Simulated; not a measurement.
# Os5Sm, r2SCAN: a self-consistent calculation at fixed positions

Program: an electronic-structure code (development build), plane waves with its own PAW datasets. The cell is a known structure type with other elements put in, at an estimated volume. It was generated, and needn't be a real material.

## Input

Lengths are in Å, energies in eV and positions fractional. Keys for the starting density, mixing and convergence are left out.

```yaml
crystal:
  lattice:
    - [2.582853, 4.473627, 0.0]
    - [-2.582853, 4.473627, 0.0]
    - [0.0, 0.0, 4.322325]
  atoms:
    - { symbol: Os, position: [0.3333, 0.3334, 0.0] }
    - { symbol: Os, position: [0.6666, 0.6667, 0.0] }
    - { symbol: Os, position: [0.5, 0.5, 0.5] }
    - { symbol: Os, position: [0.5, 0.0, 0.5] }
    - { symbol: Os, position: [0.0, 0.5, 0.5] }
    - { symbol: Sm, position: [0.0, 0.0, 0.0] }
kpoints:
  mp_grid: { grid: [4, 4, 4], shift: [0.0, 0.0, 0.5] }
magnetization:
  spin_polarized: false
scf:
  occupations: { method: fermi_dirac }
  lower_state_search: standard
hamiltonian:
  pseudopotentials: { kind: paw }
  xc: r2scan
basis:
  ecutwfc: 500
```

## Result

- Free energy: -65239.7407 eV per cell, -10873.2901 eV per atom (its zero depends on the PAW datasets)
- Energy extrapolated to zero smearing: -65239.5867 eV per cell
- Valence electrons: 96
- k-points at the start of the run: 32 (the crystal's symmetry wasn't imposed)
- Spin: not polarised

Electrons near each atom are the smooth valence density's integral over a sphere (radii in Å: Os 1.40, Sm 1.40). The spheres may overlap, only waves up to 11 Å⁻¹ are summed, and the values aren't ionic charges.

| Atom | Electrons |
|---|---|
| Os 1 | 15.13 |
| Os 2 | 15.13 |
| Os 3 | 15.26 |
| Os 4 | 15.26 |
| Os 5 | 15.26 |
| Sm 6 | 13.82 |

Long-wave Fourier components of the smooth valence density, as its integral over the cell times exp(-iG·r), in electrons:

| h k l | d, Å | Re | Im |
|---|---|---|---|
| 0 1 0 | 4.474 | -12.7 | 0.00 |
| 1 0 0 | 4.474 | -12.7 | 0.00 |
| 1 1 0 | 4.474 | -12.7 | 0.00 |
| 0 0 1 | 4.322 | -0.50 | 0.00 |
| 0 1 1 | 3.108 | 8.90 | 0.00 |
| 0 1 -1 | 3.108 | 8.90 | 0.00 |
| 1 0 1 | 3.108 | 8.90 | 0.00 |
| 1 0 -1 | 3.108 | 8.90 | 0.00 |
| 1 1 1 | 3.108 | 8.90 | 0.00 |
| 1 1 -1 | 3.108 | 8.90 | 0.00 |
| 1 -1 0 | 2.583 | 14.8 | 0.01 |
| 1 2 0 | 2.583 | 14.8 | 0.00 |
| 2 1 0 | 2.583 | 14.8 | 0.00 |
| 0 2 0 | 2.237 | 18.3 | 0.00 |

This state isn't known to be the ground state.
